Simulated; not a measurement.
# HNa, r2SCAN: a self-consistent calculation at fixed positions

Program: an electronic-structure code (development build), plane waves with its own PAW datasets. The cell is a crystal's, with a point defect. It was generated, and needn't be a real material.

## Input

Lengths are in Å, energies in eV and positions fractional. Keys for the starting density, mixing and convergence are left out.

```yaml
crystal:
  lattice:
    - [0.103157, 2.488034, 2.403327]
    - [2.555675, 0.07728, 2.429203]
    - [2.642139, 2.600373, -0.009183]
  atoms:
    - { symbol: H, position: [0.014119, 0.002478, 0.986437] }
    - { symbol: Na, position: [0.478994, 0.500008, 0.506401] }
kpoints:
  mp_grid: { grid: [6, 6, 6], shift: [0.5, 0.0, 0.5] }
magnetization:
  spin_polarized: false
scf:
  occupations: { method: gaussian, width: 0.0888 }
  lower_state_search: "off"
hamiltonian:
  pseudopotentials: { kind: paw }
  xc: r2scan
basis:
  ecutwfc: 500
```

## Result

- Free energy: -1505.0922 eV per cell, -752.5461 eV per atom (its zero depends on the PAW datasets)
- Energy extrapolated to zero smearing: -1505.0922 eV per cell
- Valence electrons: 10
- k-points at the start of the run: 108
- Spin: not polarised

Electrons near each atom are the smooth valence density's integral over a sphere (radii in Å: H 0.66, Na 1.40). The spheres may overlap, only waves up to 11 Å⁻¹ are summed, and the values aren't ionic charges.

| Atom | Electrons |
|---|---|
| H 1 | 0.62 |
| Na 2 | 8.23 |

Long-wave Fourier components of the smooth valence density, as its integral over the cell times exp(-iG·r), in electrons:

| h k l | d, Å | Re | Im |
|---|---|---|---|
| 0 0 1 | 2.951 | -5.79 | 0.34 |
| 1 1 1 | 2.936 | -5.76 | -0.62 |
| 0 1 0 | 2.824 | -5.72 | -0.01 |
| 1 0 0 | 2.783 | -5.65 | -0.92 |
| 0 1 1 | 2.542 | 6.88 | -0.20 |
| 1 0 1 | 2.500 | 6.80 | 0.56 |
| 1 1 0 | 2.421 | 6.63 | 0.73 |
| 1 1 2 | 1.853 | 5.40 | 0.28 |
| 1 2 1 | 1.760 | 5.12 | 0.43 |
| 0 1 -1 | 1.752 | 5.11 | 0.16 |
| 1 0 -1 | 1.746 | 5.02 | 0.76 |
| 2 1 1 | 1.726 | 4.92 | 1.01 |
| 1 -1 0 | 1.719 | 4.97 | 0.59 |
| 1 2 2 | 1.557 | -3.94 | -0.20 |

This state isn't known to be the ground state.
